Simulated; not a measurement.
# Dy4Au2As4O2, r2SCAN +U: a self-consistent calculation at fixed positions

Program: an electronic-structure code (development build), plane waves with its own PAW datasets. The cell is a known structure type with other elements put in, at an estimated volume. It was generated, and needn't be a real material.

## Input

Lengths are in Å, energies in eV and positions fractional. Keys for the starting density, mixing and convergence are left out.

```yaml
crystal:
  lattice:
    - [0.0, 4.197255, 0.0]
    - [7.463861, -2.098628, 0.0]
    - [-1.011702, 2.098628, -7.453824]
  atoms:
    - { symbol: Dy, position: [0.13209, 0.95247, 0.68829] }
    - { symbol: Dy, position: [0.86791, 0.04753, 0.31171] }
    - { symbol: Dy, position: [0.17322, 0.61468, 0.26824] }
    - { symbol: Dy, position: [0.82678, 0.38532, 0.73176] }
    - { symbol: Au, position: [0.4117, 0.69816, 0.87476] }
    - { symbol: Au, position: [0.5883, 0.30184, 0.12524] }
    - { symbol: As, position: [0.1487, 0.2689, 0.9715] }
    - { symbol: As, position: [0.8513, 0.7311, 0.0285] }
    - { symbol: As, position: [0.5495, 0.646, 0.547] }
    - { symbol: As, position: [0.4505, 0.354, 0.453] }
    - { symbol: O, position: [0.277, 0.9241, 0.3701] }
    - { symbol: O, position: [0.723, 0.0759, 0.6299] }
kpoints:
  mp_grid: { grid: [5, 3, 3], shift: [0.0, 0.5, 0.0] }
magnetization:
  spin_polarized: false
scf:
  occupations: { method: fermi_dirac }
hamiltonian:
  pseudopotentials: { kind: paw }
  xc: r2scan
  hubbard:
    projectors: all-electron-ortho-atomic
    sites:
      - { species: As, l: p, u_eff: 5.83 }
      - { species: O, l: p, u_eff: 5.65 }
basis:
  ecutwfc: 500
```

## Result

- Free energy: -89370.7049 eV per cell, -7447.5587 eV per atom (its zero depends on the PAW datasets)
- Energy extrapolated to zero smearing: -89370.1528 eV per cell
- Valence electrons: 190
- k-points at the start of the run: 23
- Spin: not polarised

Electrons near each atom are the smooth valence density's integral over a sphere (radii in Å: Dy 1.40, Au 1.40, As 1.40, O 0.95). The spheres may overlap, only waves up to 11 Å⁻¹ are summed, and the values aren't ionic charges.

| Atom | Electrons |
|---|---|
| Dy 1 | 17.70 |
| Dy 2 | 17.70 |
| Dy 3 | 17.77 |
| Dy 4 | 17.77 |
| Au 5 | 18.16 |
| Au 6 | 18.16 |
| As 7 | 14.56 |
| As 8 | 14.56 |
| As 9 | 14.57 |
| As 10 | 14.57 |
| O 11 | 5.77 |
| O 12 | 5.77 |

Eigenvalues of the Hubbard occupation matrices (for one spin):

- As 7 4p: 0.62 0.67 0.76
- As 8 4p: 0.62 0.67 0.76
- As 9 4p: 0.50 0.68 0.71
- As 10 4p: 0.50 0.68 0.71
- O 11 2p: 0.84 0.84 0.85
- O 12 2p: 0.84 0.84 0.85

Long-wave Fourier components of the smooth valence density, as its integral over the cell times exp(-iG·r), in electrons:

| h k l | d, Å | Re | Im |
|---|---|---|---|
| 0 0 1 | 7.454 | -0.35 | 0.00 |
| 0 1 0 | 7.396 | -13.6 | 0.00 |
| 0 1 -1 | 5.643 | -4.88 | 0.00 |
| 0 1 1 | 4.929 | -17.1 | 0.00 |
| 1 0 0 | 3.934 | -0.52 | 0.00 |
| 1 -1 1 | 3.934 | -0.52 | 0.00 |
| 1 0 1 | 3.862 | 8.74 | 0.00 |
| 1 -1 0 | 3.862 | 8.74 | 0.00 |
| 0 0 2 | 3.727 | -8.49 | 0.00 |
| 0 2 0 | 3.698 | -16.7 | 0.00 |
| 0 1 -2 | 3.524 | -2.27 | 0.00 |
| 0 2 -1 | 3.506 | -24.3 | 0.00 |
| 1 0 -1 | 3.192 | 11.5 | 0.00 |
| 1 -1 2 | 3.192 | 11.5 | 0.00 |

This state isn't known to be the ground state.
